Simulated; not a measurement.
# Na6Al2P4, r2SCAN: a self-consistent calculation at fixed positions

Program: an electronic-structure code (development build), plane waves with its own PAW datasets. The cell is a slab in vacuum. It was generated, and needn't be a real material.

## Input

Lengths are in Å, energies in eV and positions fractional. Keys for the starting density, mixing and convergence are left out.

```yaml
crystal:
  lattice:
    - [12.108204, 0.0, 0.0]
    - [2.017364, -6.416347, 0.0]
    - [0.0, 0.0, 20.16137093]
  atoms:
    - { symbol: Na, position: [0.953228, 0.521386, 0.43936242] }
    - { symbol: Na, position: [0.714572, 0.62747, 0.52596693] }
    - { symbol: Al, position: [0.964099, 0.014324, 0.43218211] }
    - { symbol: Al, position: [0.71209, 0.128844, 0.52720917] }
    - { symbol: P, position: [0.146383, 0.110428, 0.44767277] }
    - { symbol: P, position: [0.545056, 0.021958, 0.5159388] }
    - { symbol: P, position: [0.773311, 0.293817, 0.42159832] }
    - { symbol: P, position: [0.890123, 0.850786, 0.53594963] }
    - { symbol: Na, position: [0.257803, 0.154203, 0.55323086] }
    - { symbol: Na, position: [0.954504, 0.183976, 0.57840169] }
    - { symbol: Na, position: [0.174378, 0.729058, 0.49276626] }
    - { symbol: Na, position: [0.482278, 0.46916, 0.46142896] }
kpoints:
  mp_grid: { grid: [2, 3, 1], shift: [0.5, 0.0, 0.0] }
magnetization:
  spin_polarized: false
scf:
  occupations: { method: fermi_dirac }
  lower_state_search: "off"
hamiltonian:
  pseudopotentials: { kind: paw }
  xc: r2scan
efield:
  axis: 3
  dipole_correction: true
basis:
  ecutwfc: 500
```

## Result

- Free energy: -13048.2587 eV per cell, -1087.3549 eV per atom (its zero depends on the PAW datasets)
- Energy extrapolated to zero smearing: -13048.1976 eV per cell
- Valence electrons: 80
- k-points at the start of the run: 3
- Spin: not polarised

Electrons near each atom are the smooth valence density's integral over a sphere (radii in Å: Na 1.40, Al 1.40, P 1.39). The spheres may overlap, only waves up to 11 Å⁻¹ are summed, and the values aren't ionic charges.

| Atom | Electrons |
|---|---|
| Na 1 | 8.23 |
| Na 2 | 8.25 |
| Al 3 | 1.87 |
| Al 4 | 2.02 |
| P 5 | 4.27 |
| P 6 | 4.22 |
| P 7 | 4.25 |
| P 8 | 4.40 |
| Na 9 | 8.23 |
| Na 10 | 8.22 |
| Na 11 | 8.26 |
| Na 12 | 8.11 |

Long-wave Fourier components of the smooth valence density, as the integral over the cell of the density times exp(-iG·r), in electrons:

| h k l | d, Å | Re | Im |
|---|---|---|---|
| 0 0 1 | 20.161 | -75.0 | -0.43 |
| 1 0 0 | 11.551 | 14.2 | 4.82 |
| 0 0 2 | 10.081 | 61.3 | 0.41 |
| 1 0 1 | 10.022 | -11.7 | -3.83 |
| 1 0 -1 | 10.022 | -12.9 | -4.15 |
| 1 0 2 | 7.595 | 6.42 | 1.53 |
| 1 0 -2 | 7.595 | 7.85 | 2.23 |
| 0 0 3 | 6.721 | -42.9 | 0.14 |
| 1 1 0 | 6.497 | 2.67 | -9.50 |
| 0 1 0 | 6.416 | -2.15 | -6.34 |
| 1 1 1 | 6.184 | -0.17 | 5.77 |
| 1 1 -1 | 6.184 | -4.14 | 10.6 |
| 0 1 1 | 6.114 | 4.11 | 11.4 |
| 0 1 -1 | 6.114 | 0.89 | -2.32 |

This state isn't known to be the ground state.
